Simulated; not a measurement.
# Hf8O15, PBE: a self-consistent calculation at fixed positions

Program: an electronic-structure code (development build), plane waves with its own PAW datasets. The cell is a crystal's, with a point defect. It was generated, and needn't be a real material.

## Input

Lengths are in Å, energies in eV and positions fractional. Keys for the starting density, mixing and convergence are left out.

```yaml
crystal:
  lattice:
    - [0.0, 5.05850137, 5.05850137]
    - [5.05850137, 0.0, 5.05850137]
    - [5.05850137, 5.05850137, 0.0]
  atoms:
    - { symbol: Hf, position: [0.002023482, 0.002023482, 0.002023482], spin: 0.25 }
    - { symbol: Hf, position: [0.002023482, 0.002023482, 0.493929555], spin: 0.25 }
    - { symbol: Hf, position: [0.002023482, 0.493929555, 0.002023482], spin: 0.25 }
    - { symbol: Hf, position: [0.0, 0.5, 0.5] }
    - { symbol: Hf, position: [0.493929555, 0.002023482, 0.002023482], spin: 0.25 }
    - { symbol: Hf, position: [0.5, 0.0, 0.5] }
    - { symbol: Hf, position: [0.5, 0.5, 0.0] }
    - { symbol: Hf, position: [0.5, 0.5, 0.5] }
    - { symbol: O, position: [0.125, 0.125, 0.125] }
    - { symbol: O, position: [0.125, 0.125, 0.625] }
    - { symbol: O, position: [0.125, 0.625, 0.125] }
    - { symbol: O, position: [0.125, 0.625, 0.625] }
    - { symbol: O, position: [0.625, 0.125, 0.125] }
    - { symbol: O, position: [0.625, 0.125, 0.625] }
    - { symbol: O, position: [0.625, 0.625, 0.125] }
    - { symbol: O, position: [0.625, 0.625, 0.625] }
    - { symbol: O, position: [0.375, 0.375, 0.375] }
    - { symbol: O, position: [0.375, 0.375, 0.875] }
    - { symbol: O, position: [0.375, 0.875, 0.375] }
    - { symbol: O, position: [0.375, 0.875, 0.875] }
    - { symbol: O, position: [0.875, 0.375, 0.375] }
    - { symbol: O, position: [0.875, 0.375, 0.875] }
    - { symbol: O, position: [0.875, 0.875, 0.375] }
kpoints:
  mp_grid: { grid: [3, 3, 3], shift: [0.0, 0.0, 0.0] }
magnetization:
  spin_polarized: true
scf:
  occupations: { method: fermi_dirac }
hamiltonian:
  pseudopotentials: { kind: paw }
  xc: pbe
basis:
  ecutwfc: 420
total_charge: 1
```

## Result

- Free energy: -134338.6000 eV per cell, -5840.8087 eV per atom (its zero depends on the PAW datasets)
- Energy extrapolated to zero smearing: -134338.5963 eV per cell
- Valence electrons: 297
- k-points at the start of the run: 4
- Spin: collinear

Electrons near each atom are the smooth valence density's integral over a sphere (radii in Å: Hf 1.40, O 0.95). The spheres may overlap, only waves up to 11 Å⁻¹ are summed, and the values aren't ionic charges. The spin moments are the program's own, from other spheres that don't overlap.

| Atom | Electrons | Spin moment, μB |
|---|---|---|
| Hf 1 | 24.08 | 0.03 |
| Hf 2 | 24.08 | 0.03 |
| Hf 3 | 24.08 | 0.03 |
| Hf 4 | 24.13 | 0.00 |
| Hf 5 | 24.08 | 0.03 |
| Hf 6 | 24.13 | 0.00 |
| Hf 7 | 24.13 | 0.00 |
| Hf 8 | 24.13 | 0.00 |
| O 9 | 5.83 | 0.04 |
| O 10 | 5.80 | 0.02 |
| O 11 | 5.80 | 0.02 |
| O 12 | 5.80 | 0.02 |
| O 13 | 5.80 | 0.02 |
| O 14 | 5.80 | 0.02 |
| O 15 | 5.80 | 0.02 |
| O 16 | 5.81 | 0.00 |
| O 17 | 5.81 | 0.01 |
| O 18 | 5.82 | 0.00 |
| O 19 | 5.82 | 0.00 |
| O 20 | 5.82 | 0.00 |
| O 21 | 5.82 | 0.00 |
| O 22 | 5.82 | 0.00 |
| O 23 | 5.82 | 0.00 |

Long-wave Fourier components of the smooth valence density, as its integral over the cell times exp(-iG·r), in electrons:

| h k l | d, Å | Re | Im |
|---|---|---|---|
| 0 0 1 | 5.841 | -4.00 | -5.68 |
| 0 1 0 | 5.841 | -4.00 | -5.68 |
| 1 0 0 | 5.841 | -4.00 | -5.68 |
| 1 1 1 | 5.841 | 4.00 | -5.68 |
| 0 1 1 | 5.059 | 0.00 | -7.73 |
| 1 0 1 | 5.059 | 0.00 | -7.73 |
| 1 1 0 | 5.059 | 0.00 | -7.73 |
| 0 1 -1 | 3.577 | -4.93 | 0.00 |
| 1 0 -1 | 3.577 | -4.93 | 0.00 |
| 1 1 2 | 3.577 | 4.93 | 0.00 |
| 1 2 1 | 3.577 | 4.93 | 0.00 |
| 1 -1 0 | 3.577 | -4.93 | 0.00 |
| 2 1 1 | 3.577 | 4.93 | 0.00 |
| 0 1 2 | 3.050 | 3.19 | -3.66 |

This state isn't known to be the ground state.
